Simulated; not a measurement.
# Na3SO4F, a composed functional: a self-consistent calculation at fixed positions

Program: an electronic-structure code (development build), plane waves with its own PAW datasets. The cell is strained, with displaced atoms. It was generated, and needn't be a real material.

## Input

Lengths are in Å, energies in eV and positions fractional. Keys for the starting density, mixing and convergence are left out.

```yaml
crystal:
  lattice:
    - [4.720504, -0.010969, -0.009974]
    - [-0.159242, 4.743785, -0.004551]
    - [-0.157886, -0.158349, 4.736007]
  atoms:
    - { symbol: Na, position: [0.511374, 0.492113, 0.999943] }
    - { symbol: Na, position: [0.00559, 0.503723, 0.498695] }
    - { symbol: Na, position: [0.485691, 0.004728, 0.497117] }
    - { symbol: S, position: [0.5034, 0.49464, 0.482984] }
    - { symbol: O, position: [0.304247, 0.298923, 0.310776] }
    - { symbol: O, position: [0.663502, 0.66968, 0.33508] }
    - { symbol: O, position: [0.322054, 0.669226, 0.665741] }
    - { symbol: O, position: [0.679167, 0.315897, 0.66802] }
    - { symbol: F, position: [0.99596, 0.005537, 0.992526] }
kpoints:
  mp_grid: { grid: [4, 4, 4], shift: [0.5, 0.0, 0.0] }
magnetization:
  spin_polarized: false
scf:
  occupations: { method: gaussian, width: 0.0738 }
  lower_state_search: "off"
hamiltonian:
  pseudopotentials: { kind: paw }
  xc: { exchange: { pbe: 0.49, rpw86: 0.51 }, correlation: pbe }
total_charge: -1
basis:
  ecutwfc: 420
```

## Result

- Free energy: -8460.4954 eV per cell, -940.0550 eV per atom (its zero depends on the PAW datasets)
- Energy extrapolated to zero smearing: -8460.4934 eV per cell
- Valence electrons: 65
- k-points at the start of the run: 32
- Spin: not polarised

Electrons near each atom are the smooth valence density's integral over a sphere (radii in Å: Na 1.40, S 1.32, O 0.95, F 0.96). The spheres may overlap, only waves up to 11 Å⁻¹ are summed, and the values aren't ionic charges.

| Atom | Electrons |
|---|---|
| Na 1 | 9.64 |
| Na 2 | 9.94 |
| Na 3 | 9.94 |
| S 4 | 11.23 |
| O 5 | 6.05 |
| O 6 | 6.31 |
| O 7 | 6.10 |
| O 8 | 6.08 |
| F 9 | 6.65 |

Long-wave Fourier components of the smooth valence density, as its integral over the cell times exp(-iG·r), in electrons:

| h k l | d, Å | Re | Im |
|---|---|---|---|
| 0 1 0 | 4.741 | -14.0 | -1.49 |
| 0 0 1 | 4.736 | -15.1 | -0.60 |
| 1 0 0 | 4.714 | -14.2 | -0.64 |
| 0 1 -1 | 3.410 | 6.13 | -0.93 |
| 1 -1 0 | 3.406 | 5.42 | -1.07 |
| 1 0 -1 | 3.404 | 6.45 | 0.46 |
| 0 1 1 | 3.294 | 5.01 | -0.62 |
| 1 1 0 | 3.283 | 5.07 | -0.97 |
| 1 0 1 | 3.281 | 4.83 | 1.75 |
| 1 -1 -1 | 2.768 | 21.6 | 12.1 |
| 1 -1 1 | 2.763 | 21.1 | -11.8 |
| 1 1 -1 | 2.762 | 21.7 | -12.0 |
| 1 1 1 | 2.638 | 19.3 | 12.7 |
| 0 2 0 | 2.370 | 14.4 | -1.70 |

This state isn't known to be the ground state.
